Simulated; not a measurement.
# NbAl3, LDA +U: a self-consistent calculation at fixed positions

Program: an electronic-structure code (development build), plane waves with its own PAW datasets. The cell is a known structure type with other elements put in, then strained and with its atoms displaced. It was generated, and needn't be a real material.

## Input

Lengths are in Å, energies in eV and positions fractional. Keys for the starting density, mixing and convergence are left out.

```yaml
crystal:
  lattice:
    - [0.007661, 3.831311, -0.001759]
    - [3.832752, 0.007661, -0.021806]
    - [1.944447, 1.921441, -4.257185]
  atoms:
    - { symbol: Nb, position: [0.558686, 0.545525, 0.01993] }
    - { symbol: Al, position: [0.970034, 0.035964, 0.003334] }
    - { symbol: Al, position: [0.754692, 0.253167, 0.536544] }
    - { symbol: Al, position: [0.270197, 0.831597, 0.454591] }
kpoints:
  mp_grid: { grid: [5, 5, 4], shift: [0.5, 0.0, 0.0] }
magnetization:
  spin_polarized: true
  magnetic_field: 271.78
scf:
  occupations: { method: fermi_dirac }
hamiltonian:
  pseudopotentials: { kind: paw }
  xc: lda
  hubbard:
    projectors: all-electron-ortho-atomic
    sites: [{ species: Nb, l: d, u_eff: 3.3 }]
basis:
  ecutwfc: 420
```

## Result

- Free energy: -5977.9912 eV per cell, -1494.4978 eV per atom (its zero depends on the PAW datasets)
- Energy extrapolated to zero smearing: -5977.9856 eV per cell
- Valence electrons: 22
- k-points at the start of the run: 51
- Spin: collinear, with every site's spin moment under 0.01 μB

Electrons near each atom are the smooth valence density's integral over a sphere (radii in Å: Nb 1.40, Al 1.40). The spheres may overlap, only waves up to 11 Å⁻¹ are summed, and the values aren't ionic charges.

| Atom | Electrons |
|---|---|
| Nb 1 | 11.67 |
| Al 2 | 2.53 |
| Al 3 | 2.38 |
| Al 4 | 2.41 |

Eigenvalues of the Hubbard occupation matrices (spin up; spin down):

- Nb 1 4d: 0.30 0.43 0.54 0.58 0.63; 0.30 0.43 0.54 0.58 0.63

Long-wave Fourier components of the smooth valence density, as its integral over the cell times exp(-iG·r), in electrons:

| h k l | d, Å | Re | Im |
|---|---|---|---|
| 0 0 1 | 4.245 | 7.89 | -1.28 |
| 0 1 1 | 3.508 | -6.49 | 3.02 |
| 1 0 1 | 3.493 | -6.54 | 4.05 |
| 1 0 0 | 3.491 | -6.66 | 3.13 |
| 0 1 0 | 3.478 | -6.36 | 1.94 |
| 1 1 1 | 2.715 | 3.98 | -4.06 |
| 1 -1 0 | 2.704 | 5.69 | -0.47 |
| 1 1 2 | 2.296 | 2.96 | -3.68 |
| 0 1 2 | 2.289 | -3.94 | 2.34 |
| 1 -1 -1 | 2.288 | 4.72 | 0.23 |
| 1 1 0 | 2.278 | 3.68 | -2.79 |
| 1 0 2 | 2.277 | -3.64 | 2.66 |
| 1 0 -1 | 2.275 | -4.40 | 1.10 |
| 1 -1 1 | 2.273 | 4.49 | -0.93 |

This state isn't known to be the ground state.
